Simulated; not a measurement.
# Sb2TeS2, r2SCAN: a self-consistent calculation at fixed positions

Program: an electronic-structure code (development build), plane waves with its own PAW datasets. The cell is a known structure type with other elements put in, then strained and with its atoms displaced. It was generated, and needn't be a real material.

## Input

Lengths are in Å, energies in eV and positions fractional. Keys for the starting density, mixing and convergence are left out.

```yaml
crystal:
  lattice:
    - [2.013764, 3.504805, -0.008]
    - [-2.006736, 3.500748, -0.006737]
    - [-0.005362, -2.355527, 9.636741]
  atoms:
    - { symbol: Sb, position: [0.379923, 0.408441, 0.140172], spin: 0.2 }
    - { symbol: Sb, position: [0.542019, 0.626869, 0.811574], spin: 0.2 }
    - { symbol: Te, position: [0.200995, 0.203491, 0.631435], spin: 0.2 }
    - { symbol: S, position: [0.739728, 0.750701, 0.329739], spin: 0.2 }
    - { symbol: S, position: [0.998416, 0.974602, 0.99336], spin: 0.2 }
kpoints:
  mp_grid: { grid: [5, 5, 2], shift: [0.0, 0.5, 0.5] }
magnetization:
  spin_polarized: true
scf:
  occupations: { method: fermi_dirac, width: 0.0224 }
hamiltonian:
  pseudopotentials: { kind: paw }
  xc: r2scan
basis:
  ecutwfc: 500
total_charge: 1.0
```

## Result

- Free energy: -21812.5287 eV per cell, -4362.5057 eV per atom (its zero depends on the PAW datasets)
- Energy extrapolated to zero smearing: -21812.5263 eV per cell
- Valence electrons: 57
- k-points at the start of the run: 25
- Spin: collinear
- Total spin moment of the cell: about 0.5 μB

Electrons near each atom are the smooth valence density's integral over a sphere (radii in Å: Sb 1.40, Te 1.40, S 1.32). The spheres may overlap, only waves up to 11 Å⁻¹ are summed, and the values aren't ionic charges. The spin moments are the program's own, from other spheres that don't overlap.

| Atom | Electrons | Spin moment, μB |
|---|---|---|
| Sb 1 | 12.73 | 0.01 |
| Sb 2 | 12.89 | 0.02 |
| Te 3 | 13.92 | 0.06 |
| S 4 | 4.92 | 0.19 |
| S 5 | 5.26 | 0.07 |

Long-wave Fourier components of the smooth valence density, as its integral over the cell times exp(-iG·r), in electrons:

| h k l | d, Å | Re | Im |
|---|---|---|---|
| 0 0 1 | 9.632 | 6.82 | 8.52 |
| 0 0 2 | 4.816 | -9.71 | -11.7 |
| 1 1 -1 | 3.479 | -5.60 | 8.24 |
| 1 0 0 | 3.464 | -10.4 | -10.9 |
| 0 1 0 | 3.458 | -8.84 | -4.67 |
| 1 1 0 | 3.401 | -1.58 | -4.62 |
| 1 0 -1 | 3.394 | -9.33 | 2.61 |
| 0 1 -1 | 3.388 | -6.10 | 2.76 |
| 0 0 3 | 3.211 | -3.05 | -1.54 |
| 1 1 -2 | 3.157 | -7.53 | -1.84 |
| 1 0 1 | 3.139 | -4.43 | 1.30 |
| 0 1 1 | 3.136 | -6.99 | 6.85 |
| 1 0 -2 | 2.991 | 28.1 | 1.26 |
| 1 1 1 | 2.990 | 29.2 | 5.64 |

This state isn't known to be the ground state.
